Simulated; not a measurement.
# SbO5EuBa2, PBE: a self-consistent calculation at fixed positions

Program: an electronic-structure code (development build), plane waves with its own PAW datasets. The cell is a crystal's, with a point defect. It was generated, and needn't be a real material.

## Input

Lengths are in Å, energies in eV and positions fractional. Keys for the starting density, mixing and convergence are left out.

```yaml
crystal:
  lattice:
    - [-0.071047, 4.166233, 4.138827]
    - [4.197531, -0.065156, 4.132937]
    - [4.227673, 4.190484, -0.095298]
  atoms:
    - { symbol: Sb, position: [0.043825, 0.983232, 0.984267] }
    - { symbol: O, position: [0.226813, 0.733294, 0.238864] }
    - { symbol: O, position: [0.210692, 0.786202, 0.790092] }
    - { symbol: O, position: [0.755645, 0.254236, 0.745699] }
    - { symbol: O, position: [0.214266, 0.224186, 0.76736] }
    - { symbol: O, position: [0.727603, 0.776768, 0.227878] }
    - { symbol: Eu, position: [0.495736, 0.491132, 0.492767] }
    - { symbol: Ba, position: [0.279041, 0.249968, 0.24507] }
    - { symbol: Ba, position: [0.763547, 0.720999, 0.741306] }
kpoints:
  mp_grid: { grid: [4, 4, 4], shift: [0.0, 0.0, 0.5] }
magnetization:
  spin_polarized: false
scf:
  occupations: { method: fermi_dirac }
  lower_state_search: "off"
hamiltonian:
  pseudopotentials: { kind: paw }
  xc: pbe
basis:
  ecutwfc: 420
```

## Result

- Free energy: -29985.7038 eV per cell, -3331.7449 eV per atom (its zero depends on the PAW datasets)
- Energy extrapolated to zero smearing: -29985.2692 eV per cell
- Valence electrons: 82
- k-points at the start of the run: 32
- Spin: not polarised

Electrons near each atom are the smooth valence density's integral over a sphere (radii in Å: Sb 1.40, O 0.95, Eu 1.40, Ba 1.40). The spheres may overlap, only waves up to 11 Å⁻¹ are summed, and the values aren't ionic charges.

| Atom | Electrons |
|---|---|
| Sb 1 | 15.03 |
| O 2 | 5.81 |
| O 3 | 5.96 |
| O 4 | 5.66 |
| O 5 | 5.90 |
| O 6 | 5.66 |
| Eu 7 | 15.09 |
| Ba 8 | 7.39 |
| Ba 9 | 7.38 |

Long-wave Fourier components of the smooth valence density, as its integral over the cell times exp(-iG·r), in electrons:

| h k l | d, Å | Re | Im |
|---|---|---|---|
| 0 0 1 | 4.924 | 1.30 | 5.79 |
| 1 0 0 | 4.885 | 0.28 | -8.42 |
| 0 1 0 | 4.877 | -0.33 | 5.60 |
| 1 1 1 | 4.777 | 4.57 | 3.29 |
| 0 1 1 | 4.247 | 28.5 | 5.35 |
| 1 0 1 | 4.210 | 17.3 | 0.94 |
| 1 1 0 | 4.182 | 17.7 | -1.12 |
| 1 0 -1 | 3.017 | 20.8 | -8.11 |
| 1 -1 0 | 3.005 | 20.2 | -5.49 |
| 0 1 -1 | 2.999 | 12.1 | 0.85 |
| 1 1 2 | 2.975 | 20.8 | 4.38 |
| 1 2 1 | 2.945 | 20.2 | 4.43 |
| 2 1 1 | 2.936 | 11.7 | -7.29 |
| 1 -1 -1 | 2.575 | -4.59 | 0.23 |

This state isn't known to be the ground state.
